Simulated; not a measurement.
# GeRbIn3, r2SCAN: a self-consistent calculation at fixed positions

Program: an electronic-structure code (development build), plane waves with its own PAW datasets. The cell is a known structure type with other elements put in, at an estimated volume. It was generated, and needn't be a real material.

## Input

Lengths are in Å, energies in eV and positions fractional. Keys for the starting density, mixing and convergence are left out.

```yaml
crystal:
  lattice:
    - [5.329802, 0.0, 0.0]
    - [0.0, 5.329802, 0.0]
    - [0.0, 0.0, 5.329802]
  atoms:
    - { symbol: Ge, position: [0.0, 0.0, 0.0] }
    - { symbol: Rb, position: [0.5, 0.5, 0.5] }
    - { symbol: In, position: [0.5, 0.0, 0.0] }
    - { symbol: In, position: [0.0, 0.5, 0.0] }
    - { symbol: In, position: [0.0, 0.0, 0.5] }
kpoints:
  mp_grid: { grid: [4, 4, 4], shift: [0.5, 0.5, 0.5] }
magnetization:
  spin_polarized: false
scf:
  occupations: { method: gaussian, width: 0.0178 }
  lower_state_search: "off"
hamiltonian:
  pseudopotentials: { kind: paw }
  xc: r2scan
basis:
  ecutwfc: 500
```

## Result

- Free energy: -24415.2727 eV per cell, -4883.0545 eV per atom (its zero depends on the PAW datasets)
- Energy extrapolated to zero smearing: -24415.2727 eV per cell
- Valence electrons: 62
- k-points at the start of the run: 4
- Spin: not polarised

Electrons near each atom are the smooth valence density's integral over a sphere (radii in Å: Ge 1.40, Rb 1.40, In 1.40). The spheres may overlap, only waves up to 11 Å⁻¹ are summed, and the values aren't ionic charges.

| Atom | Electrons |
|---|---|
| Ge 1 | 13.08 |
| Rb 2 | 7.50 |
| In 3 | 11.44 |
| In 4 | 11.44 |
| In 5 | 11.44 |

Long-wave Fourier components of the smooth valence density, as its integral over the cell times exp(-iG·r), in electrons:

| h k l | d, Å | Re | Im |
|---|---|---|---|
| 0 0 1 | 5.330 | 16.1 | 0.00 |
| 0 1 0 | 5.330 | 16.1 | 0.00 |
| 1 0 0 | 5.330 | 16.1 | 0.00 |
| 0 1 1 | 3.769 | 7.16 | 0.00 |
| 0 1 -1 | 3.769 | 7.16 | 0.00 |
| 1 0 1 | 3.769 | 7.16 | 0.00 |
| 1 0 -1 | 3.769 | 7.16 | 0.00 |
| 1 1 0 | 3.769 | 7.16 | 0.00 |
| 1 -1 0 | 3.769 | 7.16 | 0.00 |
| 1 1 1 | 3.077 | -17.5 | 0.00 |
| 1 1 -1 | 3.077 | -17.5 | 0.00 |
| 1 -1 1 | 3.077 | -17.5 | 0.00 |
| 1 -1 -1 | 3.077 | -17.5 | 0.00 |
| 0 0 2 | 2.665 | 32.7 | 0.00 |

This state isn't known to be the ground state.
